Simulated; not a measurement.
# Ba4Cd2Sb4O2, PBE: a self-consistent calculation at fixed positions

Program: an electronic-structure code (development build), plane waves with its own PAW datasets. The cell is a crystal's, with a point defect. It was generated, and needn't be a real material.

## Input

Lengths are in Å, energies in eV and positions fractional. Keys for the starting density, mixing and convergence are left out.

```yaml
crystal:
  lattice:
    - [-0.010746, 4.944101, 0.021952]
    - [8.59285, -2.490855, -0.013731]
    - [-0.346191, 2.432641, -9.087722]
  atoms:
    - { symbol: Ba, position: [0.048985, 0.360946, 0.297256] }
    - { symbol: Ba, position: [0.973845, 0.642011, 0.713896] }
    - { symbol: Ba, position: [0.286749, 0.954762, 0.343335] }
    - { symbol: Ba, position: [0.666265, 0.035601, 0.666432] }
    - { symbol: Cd, position: [0.259094, 0.420568, 0.869625] }
    - { symbol: Cd, position: [0.736235, 0.605936, 0.138561] }
    - { symbol: Sb, position: [0.372673, 0.706119, 0.994359] }
    - { symbol: Sb, position: [0.644479, 0.271962, 0.00656] }
    - { symbol: Sb, position: [0.365334, 0.359721, 0.576075] }
    - { symbol: Sb, position: [0.609358, 0.640685, 0.431029] }
    - { symbol: O, position: [0.165604, 0.960051, 0.679251] }
    - { symbol: O, position: [0.885354, 0.051614, 0.328114] }
kpoints:
  mp_grid: { grid: [4, 2, 2], shift: [0.0, 0.5, 0.5] }
magnetization:
  spin_polarized: false
scf:
  occupations: { method: fermi_dirac }
  lower_state_search: "off"
hamiltonian:
  pseudopotentials: { kind: paw }
  xc: pbe
basis:
  ecutwfc: 420
```

## Result

- Free energy: -67387.8783 eV per cell, -5615.6565 eV per atom (its zero depends on the PAW datasets)
- Energy extrapolated to zero smearing: -67387.7686 eV per cell
- Valence electrons: 152
- k-points at the start of the run: 8
- Spin: not polarised

Electrons near each atom are the smooth valence density's integral over a sphere (radii in Å: Ba 1.40, Cd 1.40, Sb 1.40, O 0.95). The spheres may overlap, only waves up to 11 Å⁻¹ are summed, and the values aren't ionic charges.

| Atom | Electrons |
|---|---|
| Ba 1 | 7.38 |
| Ba 2 | 7.38 |
| Ba 3 | 7.39 |
| Ba 4 | 7.42 |
| Cd 5 | 18.84 |
| Cd 6 | 18.78 |
| Sb 7 | 13.15 |
| Sb 8 | 13.03 |
| Sb 9 | 13.18 |
| Sb 10 | 13.21 |
| O 11 | 5.53 |
| O 12 | 5.52 |

Long-wave Fourier components of the smooth valence density, as its integral over the cell times exp(-iG·r), in electrons:

| h k l | d, Å | Re | Im |
|---|---|---|---|
| 0 0 1 | 9.098 | 9.10 | 0.40 |
| 0 1 0 | 8.582 | -37.7 | 2.40 |
| 0 1 -1 | 6.362 | -32.4 | 1.50 |
| 0 1 1 | 6.130 | -8.66 | 0.45 |
| 1 0 0 | 4.612 | -20.2 | -3.17 |
| 1 -1 1 | 4.604 | -26.2 | -2.34 |
| 1 -1 0 | 4.600 | 21.3 | 4.59 |
| 1 0 1 | 4.570 | 22.4 | 0.81 |
| 0 0 2 | 4.549 | 11.5 | 0.80 |
| 0 2 0 | 4.291 | 4.60 | -4.99 |
| 0 1 -2 | 4.083 | -21.1 | 0.32 |
| 0 1 2 | 3.959 | -8.37 | -2.31 |
| 0 2 -1 | 3.938 | 5.69 | -7.76 |
| 0 2 1 | 3.826 | -36.8 | 0.42 |

This state isn't known to be the ground state.
